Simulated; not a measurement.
# F6In, PBE: a self-consistent calculation at fixed positions

Program: an electronic-structure code (development build), plane waves with its own PAW datasets. The cell is a crystal's, with a point defect. It was generated, and needn't be a real material.

## Input

Lengths are in Å, energies in eV and positions fractional. Keys for the starting density, mixing and convergence are left out.

```yaml
crystal:
  lattice:
    - [5.302831, 0.004113, 0.000419]
    - [-2.647854, 4.689028, 0.040522]
    - [-2.649858, 1.603119, 4.678028]
  atoms:
    - { symbol: F, position: [0.435396, 0.985908, 0.245385] }
    - { symbol: F, position: [0.039152, 0.176726, 0.26557] }
    - { symbol: F, position: [0.818632, 0.574866, 0.286304] }
    - { symbol: F, position: [0.574357, 0.036312, 0.737319] }
    - { symbol: F, position: [0.99042, 0.82057, 0.751238] }
    - { symbol: F, position: [0.188584, 0.427, 0.735604] }
    - { symbol: In, position: [0.013314, 0.993615, 0.99129] }
kpoints:
  mp_grid: { grid: [4, 4, 4], shift: [0.5, 0.5, 0.0] }
magnetization:
  spin_polarized: false
scf:
  occupations: { method: fermi_dirac, width: 0.1401 }
  lower_state_search: "off"
hamiltonian:
  pseudopotentials: { kind: paw }
  xc: pbe
total_charge: 2
basis:
  ecutwfc: 420
```

## Result

- Free energy: -10432.3682 eV per cell, -1490.3383 eV per atom (its zero depends on the PAW datasets)
- Energy extrapolated to zero smearing: -10431.7291 eV per cell
- Valence electrons: 53
- k-points at the start of the run: 32
- Spin: not polarised

Electrons near each atom are the smooth valence density's integral over a sphere (radii in Å: F 0.96, In 1.40). The spheres may overlap, only waves up to 11 Å⁻¹ are summed, and the values aren't ionic charges.

| Atom | Electrons |
|---|---|
| F 1 | 6.32 |
| F 2 | 6.27 |
| F 3 | 6.27 |
| F 4 | 6.27 |
| F 5 | 6.39 |
| F 6 | 6.30 |
| In 7 | 11.60 |

Long-wave Fourier components of the smooth valence density, as its integral over the cell times exp(-iG·r), in electrons:

| h k l | d, Å | Re | Im |
|---|---|---|---|
| 0 0 1 | 4.664 | 6.76 | 0.70 |
| 0 1 0 | 4.424 | 15.8 | -0.33 |
| 1 0 0 | 4.398 | 15.1 | -1.69 |
| 1 -1 -1 | 4.393 | 14.3 | -0.64 |
| 0 1 1 | 3.928 | 6.45 | 0.75 |
| 1 0 -1 | 3.839 | 3.88 | -2.28 |
| 1 -1 0 | 3.836 | 4.77 | -2.22 |
| 1 0 1 | 2.801 | 9.54 | -0.73 |
| 1 -1 -2 | 2.799 | 7.73 | -2.72 |
| 0 1 -1 | 2.781 | 11.0 | 0.48 |
| 1 1 0 | 2.695 | -5.87 | 0.51 |
| 1 -2 -1 | 2.692 | -7.83 | -1.34 |
| 2 -1 -1 | 2.651 | -5.47 | -0.39 |
| 0 1 2 | 2.422 | 0.12 | -0.08 |

This state isn't known to be the ground state.
